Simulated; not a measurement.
# RbMnO4, r2SCAN: a self-consistent calculation at fixed positions

Program: an electronic-structure code (development build), plane waves with its own PAW datasets. The cell is a known structure type with other elements put in, at an estimated volume. It was generated, and needn't be a real material.

## Input

Lengths are in Å, energies in eV and positions fractional. Keys for the starting density, mixing and convergence are left out.

```yaml
crystal:
  lattice:
    - [3.53625736, 0.0, 0.0]
    - [0.0, 3.53625736, 0.0]
    - [0.0, 0.0, 6.09522491]
  atoms:
    - { symbol: Rb, position: [0.5, 0.5, 0.5] }
    - { symbol: Mn, position: [0.0, 0.0, 0.0] }
    - { symbol: O, position: [0.5, 0.0, 0.0] }
    - { symbol: O, position: [0.0, 0.5, 0.0] }
    - { symbol: O, position: [0.0, 0.0, 0.277] }
    - { symbol: O, position: [0.0, 0.0, 0.723] }
kpoints:
  mp_grid: { grid: [5, 5, 3], shift: [0.5, 0.5, 0.5] }
magnetization:
  spin_polarized: false
scf:
  occupations: { method: fermi_dirac }
  lower_state_search: "off"
hamiltonian:
  pseudopotentials: { kind: paw }
  xc: r2scan
basis:
  ecutwfc: 500
```

## Result

- Free energy: -9451.4852 eV per cell, -1575.2475 eV per atom (its zero depends on the PAW datasets)
- Energy extrapolated to zero smearing: -9451.4321 eV per cell
- Valence electrons: 48
- k-points at the start of the run: 12
- Spin: not polarised

Electrons near each atom are the smooth valence density's integral over a sphere (radii in Å: Rb 1.40, Mn 1.40, O 0.95). The spheres may overlap, only waves up to 11 Å⁻¹ are summed, and the values aren't ionic charges.

| Atom | Electrons |
|---|---|
| Rb 1 | 7.50 |
| Mn 2 | 18.02 |
| O 3 | 5.71 |
| O 4 | 5.71 |
| O 5 | 5.63 |
| O 6 | 5.63 |

Long-wave Fourier components of the smooth valence density, as its integral over the cell times exp(-iG·r), in electrons:

| h k l | d, Å | Re | Im |
|---|---|---|---|
| 0 0 1 | 6.095 | 15.4 | 0.00 |
| 0 1 0 | 3.536 | 15.7 | 0.00 |
| 1 0 0 | 3.536 | 15.7 | 0.00 |
| 0 1 1 | 3.059 | 12.9 | 0.00 |
| 0 1 -1 | 3.059 | 12.9 | 0.00 |
| 1 0 1 | 3.059 | 12.9 | 0.00 |
| 1 0 -1 | 3.059 | 12.9 | 0.00 |
| 0 0 2 | 3.048 | 14.9 | 0.00 |
| 1 1 0 | 2.501 | 12.1 | 0.00 |
| 1 -1 0 | 2.501 | 12.1 | 0.00 |
| 1 1 1 | 2.313 | -2.69 | 0.00 |
| 1 1 -1 | 2.313 | -2.69 | 0.00 |
| 1 -1 1 | 2.313 | -2.69 | 0.00 |
| 1 -1 -1 | 2.313 | -2.69 | 0.00 |

This state isn't known to be the ground state.
